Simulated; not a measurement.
# CdHgS2, PBE: a self-consistent calculation at fixed positions

Program: an electronic-structure code (development build), plane waves with its own PAW datasets. The cell is a known structure type with other elements put in, at an estimated volume. It was generated, and needn't be a real material.

## Input

Lengths are in Å, energies in eV and positions fractional. Keys for the starting density, mixing and convergence are left out.

```yaml
crystal:
  lattice:
    - [1.794112, 3.10749, 0.0]
    - [-1.794112, 3.10749, 0.0]
    - [0.0, 0.0, 6.703924]
  atoms:
    - { symbol: Cd, position: [0.0, 0.0, 0.0] }
    - { symbol: Hg, position: [0.0, 0.0, 0.5] }
    - { symbol: S, position: [0.3333, 0.3334, 0.245] }
    - { symbol: S, position: [0.6667, 0.6666, 0.755] }
kpoints:
  mp_grid: { grid: [6, 6, 3], shift: [0.0, 0.0, 0.0] }
magnetization:
  spin_polarized: false
scf:
  occupations: { method: cold, width: 0.0458 }
  lower_state_search: "off"
hamiltonian:
  pseudopotentials: { kind: paw }
  xc: pbe
basis:
  ecutwfc: 420
```

## Result

- Free energy: -23872.1820 eV per cell, -5968.0455 eV per atom (its zero depends on the PAW datasets)
- Energy extrapolated to zero smearing: -23872.1821 eV per cell
- Valence electrons: 52
- k-points at the start of the run: 34
- Spin: not polarised

Electrons near each atom are the smooth valence density's integral over a sphere (radii in Å: Cd 1.40, Hg 1.40, S 1.32). The spheres may overlap, only waves up to 11 Å⁻¹ are summed, and the values aren't ionic charges.

| Atom | Electrons |
|---|---|
| Cd 1 | 18.77 |
| Hg 2 | 18.57 |
| S 3 | 5.38 |
| S 4 | 5.38 |

Long-wave Fourier components of the smooth valence density, as its integral over the cell times exp(-iG·r), in electrons:

| h k l | d, Å | Re | Im |
|---|---|---|---|
| 0 0 1 | 6.704 | 0.56 | 0.00 |
| 0 0 2 | 3.352 | 21.6 | 0.00 |
| 0 1 0 | 3.107 | 23.8 | 0.00 |
| 1 0 0 | 3.107 | 23.8 | 0.00 |
| 1 1 0 | 3.107 | 23.8 | 0.00 |
| 0 1 1 | 2.819 | -3.09 | 0.00 |
| 0 1 -1 | 2.819 | 5.02 | 0.00 |
| 1 0 1 | 2.819 | -3.09 | 0.00 |
| 1 0 -1 | 2.819 | 5.02 | 0.00 |
| 1 1 1 | 2.819 | 5.02 | 0.00 |
| 1 1 -1 | 2.819 | -3.09 | 0.00 |
| 0 1 2 | 2.279 | 21.3 | 0.00 |
| 0 1 -2 | 2.279 | 21.7 | 0.00 |
| 1 0 2 | 2.279 | 21.3 | 0.00 |

This state isn't known to be the ground state.
